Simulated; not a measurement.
# O6Sr2CuTe, PBE: a self-consistent calculation at fixed positions

Program: an electronic-structure code (development build), plane waves with its own PAW datasets. The cell matches entry 1521260 of the Crystallography Open Database, at 1.034 times its volume per atom.

## Input

Lengths are in Å, energies in eV and positions fractional. Keys for the starting density, mixing and convergence are left out.

```yaml
crystal:
  lattice:
    - [0.0, 5.491701, 0.0]
    - [5.491701, 0.0, 0.0]
    - [2.74585, 2.74585, -4.280671]
  atoms:
    - { symbol: O, position: [0.206, 0.297, 0.0] }
    - { symbol: O, position: [0.297, 0.794, 0.0] }
    - { symbol: O, position: [0.794, 0.703, 1.0] }
    - { symbol: O, position: [0.703, 0.206, 0.0] }
    - { symbol: O, position: [0.28, 0.28, 0.44] }
    - { symbol: O, position: [0.72, 0.72, 0.56] }
    - { symbol: Sr, position: [0.75, 0.25, 0.5] }
    - { symbol: Sr, position: [0.25, 0.75, 0.5] }
    - { symbol: Cu, position: [0.0, 0.0, 0.0] }
    - { symbol: Te, position: [0.5, 0.5, 0.0] }
kpoints:
  mp_grid: { grid: [4, 4, 4], shift: [0.0, 0.0, 0.0] }
magnetization:
  spin_polarized: false
scf:
  occupations: { method: fermi_dirac }
  lower_state_search: "off"
hamiltonian:
  pseudopotentials: { kind: paw }
  xc: pbe
basis:
  ecutwfc: 420
```

## Result

- Free energy: -24100.8315 eV per cell, -2410.0831 eV per atom (its zero depends on the PAW datasets)
- Energy extrapolated to zero smearing: -24100.7781 eV per cell
- Valence electrons: 91
- k-points at the start of the run: 14
- Spin: not polarised

Electrons near each atom are the smooth valence density's integral over a sphere (radii in Å: O 0.95, Sr 1.40, Cu 1.40, Te 1.40). The spheres may overlap, only waves up to 11 Å⁻¹ are summed, and the values aren't ionic charges.

| Atom | Electrons |
|---|---|
| O 1 | 5.72 |
| O 2 | 5.72 |
| O 3 | 5.72 |
| O 4 | 5.72 |
| O 5 | 5.75 |
| O 6 | 5.75 |
| Sr 7 | 8.04 |
| Sr 8 | 8.04 |
| Cu 9 | 18.79 |
| Te 10 | 15.36 |

Long-wave Fourier components of the smooth valence density, as its integral over the cell times exp(-iG·r), in electrons:

| h k l | d, Å | Re | Im |
|---|---|---|---|
| 0 1 0 | 4.622 | 2.33 | 0.00 |
| 0 1 1 | 4.622 | 2.33 | 0.00 |
| 1 0 1 | 4.622 | 2.33 | 0.00 |
| 1 0 0 | 4.622 | 2.33 | 0.00 |
| 0 0 1 | 4.281 | 26.3 | 0.00 |
| 1 -1 0 | 3.883 | 23.4 | 0.00 |
| 1 1 1 | 3.883 | 23.4 | 0.00 |
| 1 1 2 | 2.876 | 22.1 | 0.00 |
| 1 -1 1 | 2.876 | 22.1 | 0.00 |
| 1 1 0 | 2.876 | 22.1 | 0.00 |
| 1 -1 -1 | 2.876 | 22.1 | 0.00 |
| 0 2 1 | 2.746 | 24.9 | 0.00 |
| 2 0 1 | 2.746 | 24.9 | 0.00 |
| 0 1 2 | 2.532 | 9.55 | 0.00 |

This state isn't known to be the ground state.
